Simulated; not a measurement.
# Te4Au2I2As, a composed functional: a self-consistent calculation at fixed positions

Program: an electronic-structure code (development build), plane waves with its own PAW datasets. The cell is a crystal's, with a point defect. It was generated, and needn't be a real material.

## Input

Lengths are in Å, energies in eV and positions fractional. Keys for the starting density, mixing and convergence are left out.

```yaml
crystal:
  lattice:
    - [3.978876, 0.045174, 0.011474]
    - [0.140101, 12.951152, -0.386976]
    - [0.013412, -0.145851, 4.616212]
  atoms:
    - { symbol: Te, position: [0.502829, 0.082877, 0.198609] }
    - { symbol: Te, position: [0.493385, 0.415632, 0.209969] }
    - { symbol: Te, position: [0.491833, 0.917064, 0.805808] }
    - { symbol: Te, position: [0.500154, 0.58139, 0.800483] }
    - { symbol: Au, position: [0.018155, 5.7e-05, 0.497356] }
    - { symbol: Au, position: [0.996414, 0.50115, 0.498489] }
    - { symbol: I, position: [0.996167, 0.256061, 0.722758] }
    - { symbol: I, position: [0.991216, 0.75235, 0.272335] }
    - { symbol: As, position: [0.537658, 0.880541, 0.293561] }
kpoints:
  mp_grid: { grid: [5, 2, 4], shift: [0.5, 0.5, 0.5] }
magnetization:
  spin_polarized: false
scf:
  occupations: { method: gaussian, width: 0.0645 }
  lower_state_search: "off"
hamiltonian:
  pseudopotentials: { kind: paw }
  xc: { exchange: r2scan, correlation: pbesol }
basis:
  ecutwfc: 500
```

## Result

- Free energy: -74312.0382 eV per cell, -8256.8931 eV per atom (its zero depends on the PAW datasets)
- Energy extrapolated to zero smearing: -74312.0307 eV per cell
- Valence electrons: 151
- k-points at the start of the run: 20
- Spin: not polarised

Electrons near each atom are the smooth valence density's integral over a sphere (radii in Å: Te 1.40, Au 1.40, I 1.40, As 1.40). The spheres may overlap, only waves up to 11 Å⁻¹ are summed, and the values aren't ionic charges.

| Atom | Electrons |
|---|---|
| Te 1 | 14.18 |
| Te 2 | 14.09 |
| Te 3 | 14.57 |
| Te 4 | 14.15 |
| Au 5 | 18.11 |
| Au 6 | 18.08 |
| I 7 | 15.07 |
| I 8 | 15.25 |
| As 9 | 14.83 |

Long-wave Fourier components of the smooth valence density, as its integral over the cell times exp(-iG·r), in electrons:

| h k l | d, Å | Re | Im |
|---|---|---|---|
| 0 1 0 | 12.930 | 10.3 | 9.76 |
| 0 2 0 | 6.465 | 33.0 | 15.0 |
| 0 0 1 | 4.610 | -22.9 | -12.5 |
| 0 1 -1 | 4.429 | -12.2 | 7.92 |
| 0 3 0 | 4.310 | -6.65 | 9.86 |
| 0 1 1 | 4.260 | 9.40 | -10.7 |
| 1 0 0 | 3.978 | -3.95 | 1.56 |
| 0 2 -1 | 3.868 | -28.3 | -2.40 |
| 1 1 0 | 3.826 | -10.6 | -7.30 |
| 1 -1 0 | 3.778 | -6.46 | 7.48 |
| 0 2 1 | 3.649 | -6.51 | -4.31 |
| 1 2 0 | 3.422 | -19.8 | -12.0 |
| 1 -2 0 | 3.355 | -16.4 | 7.37 |
| 0 3 -1 | 3.250 | 53.0 | -9.34 |

This state isn't known to be the ground state.
